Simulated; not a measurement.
# Ge6Cd6Ba3, r2SCAN: a self-consistent calculation at fixed positions

Program: an electronic-structure code (development build), plane waves with its own PAW datasets. The cell is a slab in vacuum. It was generated, and needn't be a real material.

## Input

Lengths are in Å, energies in eV and positions fractional. Keys for the starting density, mixing and convergence are left out.

```yaml
crystal:
  lattice:
    - [6.46655, 0.0, 0.0]
    - [0.376009, 6.504218, 0.0]
    - [0.0, 0.0, 24.34666916]
  atoms:
    - { symbol: Ge, position: [0.249492, 0.293057, 0.34912373] }
    - { symbol: Ge, position: [0.76161, 0.534499, 0.47478855] }
    - { symbol: Ge, position: [0.266658, 0.806809, 0.58636163] }
    - { symbol: Ge, position: [0.245085, 0.909914, 0.41185941] }
    - { symbol: Ge, position: [0.759973, 0.223882, 0.52462418] }
    - { symbol: Ge, position: [0.260663, 0.412163, 0.65087627] }
    - { symbol: Cd, position: [0.009639, 0.627399, 0.37984701] }
    - { symbol: Cd, position: [0.514349, 0.886466, 0.49361207] }
    - { symbol: Cd, position: [0.046428, 0.08824, 0.60384184] }
    - { symbol: Cd, position: [0.492376, 0.618007, 0.37395716] }
    - { symbol: Cd, position: [0.986607, 0.874946, 0.50296585] }
    - { symbol: Cd, position: [0.496434, 0.124721, 0.62024355] }
    - { symbol: Ba, position: [0.732072, 0.122366, 0.37848038] }
    - { symbol: Ba, position: [0.244459, 0.380188, 0.49127534] }
    - { symbol: Ba, position: [0.721207, 0.58948, 0.61308379] }
kpoints:
  mp_grid: { grid: [3, 3, 1], shift: [0.0, 0.5, 0.0] }
magnetization:
  spin_polarized: false
scf:
  occupations: { method: fermi_dirac }
  lower_state_search: "off"
hamiltonian:
  pseudopotentials: { kind: paw }
  xc: r2scan
efield:
  axis: 3
  dipole_correction: true
basis:
  ecutwfc: 500
```

## Result

- Free energy: -93320.7795 eV per cell, -6221.3853 eV per atom (its zero depends on the PAW datasets)
- Energy extrapolated to zero smearing: -93320.6817 eV per cell
- Valence electrons: 234
- k-points at the start of the run: 5
- Spin: not polarised

Electrons near each atom are the smooth valence density's integral over a sphere (radii in Å: Ge 1.40, Cd 1.40, Ba 1.40). The spheres may overlap, only waves up to 11 Å⁻¹ are summed, and the values aren't ionic charges.

| Atom | Electrons |
|---|---|
| Ge 1 | 12.74 |
| Ge 2 | 13.04 |
| Ge 3 | 13.08 |
| Ge 4 | 12.99 |
| Ge 5 | 13.05 |
| Ge 6 | 12.77 |
| Cd 7 | 18.81 |
| Cd 8 | 18.81 |
| Cd 9 | 18.93 |
| Cd 10 | 18.78 |
| Cd 11 | 18.84 |
| Cd 12 | 18.84 |
| Ba 13 | 7.35 |
| Ba 14 | 7.39 |
| Ba 15 | 7.38 |

Long-wave Fourier components of the smooth valence density, as its integral over the cell times exp(-iG·r), in electrons:

| h k l | d, Å | Re | Im |
|---|---|---|---|
| 0 0 1 | 24.347 | -190 | -3.60 |
| 0 0 2 | 12.173 | 86.6 | 2.86 |
| 0 0 3 | 8.116 | 12.5 | 2.47 |
| 0 1 0 | 6.504 | 12.7 | 11.0 |
| 1 0 0 | 6.456 | -2.75 | -22.9 |
| 0 1 1 | 6.284 | 3.81 | 6.22 |
| 0 1 -1 | 6.284 | -38.5 | -36.4 |
| 1 0 1 | 6.240 | 1.77 | 8.42 |
| 1 0 -1 | 6.240 | -2.01 | 13.0 |
| 0 0 4 | 6.087 | -54.8 | -8.10 |
| 0 1 2 | 5.737 | -6.74 | -11.1 |
| 0 1 -2 | 5.737 | 58.1 | 55.6 |
| 1 0 2 | 5.703 | 3.45 | 18.6 |
| 1 0 -2 | 5.703 | 8.87 | 14.4 |

This state isn't known to be the ground state.
